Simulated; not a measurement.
# CoSnAg2Se4, a composed functional: a self-consistent calculation at fixed positions

Program: an electronic-structure code (development build), plane waves with its own PAW datasets. The cell is a known structure type with other elements put in, at an estimated volume. It was generated, and needn't be a real material.

## Input

Lengths are in Å, energies in eV and positions fractional. Keys for the starting density, mixing and convergence are left out.

```yaml
crystal:
  lattice:
    - [0.0, 5.951145, 0.0]
    - [5.951145, 0.0, 0.0]
    - [2.975573, 2.975573, -5.681581]
  atoms:
    - { symbol: Co, position: [0.0, 0.0, 0.0] }
    - { symbol: Sn, position: [0.5, 0.5, 0.0] }
    - { symbol: Ag, position: [0.25, 0.75, 0.5] }
    - { symbol: Ag, position: [0.75, 0.25, 0.5] }
    - { symbol: Se, position: [0.377, 0.377, 0.736] }
    - { symbol: Se, position: [0.623, 0.113, 0.264] }
    - { symbol: Se, position: [0.887, 0.887, 0.736] }
    - { symbol: Se, position: [0.113, 0.623, 0.264] }
kpoints:
  mp_grid: { grid: [4, 4, 3], shift: [0.0, 0.0, 0.5] }
magnetization:
  spin_polarized: false
scf:
  occupations: { method: fermi_dirac }
  lower_state_search: "off"
hamiltonian:
  pseudopotentials: { kind: paw }
  xc: { exchange: { rpw86: 0.45, rpbe: 0.55 }, correlation: lda }
basis:
  ecutwfc: 420
```

## Result

- Free energy: -48719.3556 eV per cell, -6089.9194 eV per atom (its zero depends on the PAW datasets)
- Energy extrapolated to zero smearing: -48719.2100 eV per cell
- Valence electrons: 133
- k-points at the start of the run: 17
- Spin: not polarised

Electrons near each atom are the smooth valence density's integral over a sphere (radii in Å: Co 1.39, Sn 1.40, Ag 1.40, Se 1.40). The spheres may overlap, only waves up to 11 Å⁻¹ are summed, and the values aren't ionic charges.

| Atom | Electrons |
|---|---|
| Co 1 | 16.25 |
| Sn 2 | 12.26 |
| Ag 3 | 18.30 |
| Ag 4 | 18.30 |
| Se 5 | 15.17 |
| Se 6 | 15.17 |
| Se 7 | 15.17 |
| Se 8 | 15.17 |

Long-wave Fourier components of the smooth valence density, as its integral over the cell times exp(-iG·r), in electrons:

| h k l | d, Å | Re | Im |
|---|---|---|---|
| 0 0 1 | 5.682 | -11.4 | 0.00 |
| 0 1 0 | 5.272 | 5.13 | 0.00 |
| 1 0 0 | 5.272 | 5.13 | 0.00 |
| 0 1 1 | 5.272 | 5.13 | 0.00 |
| 1 0 1 | 5.272 | 5.13 | 0.00 |
| 1 1 1 | 4.208 | -5.94 | 0.00 |
| 1 -1 0 | 4.208 | -5.94 | 0.00 |
| 1 1 0 | 3.382 | 49.6 | 46.7 |
| 1 1 2 | 3.382 | 49.6 | -46.7 |
| 1 -1 1 | 3.382 | 49.6 | 46.7 |
| 1 -1 -1 | 3.382 | 49.6 | -46.7 |
| 0 1 -1 | 3.195 | 3.35 | 0.00 |
| 1 0 -1 | 3.195 | 3.35 | 0.00 |
| 0 1 2 | 3.195 | 3.35 | 0.00 |

This state isn't known to be the ground state.
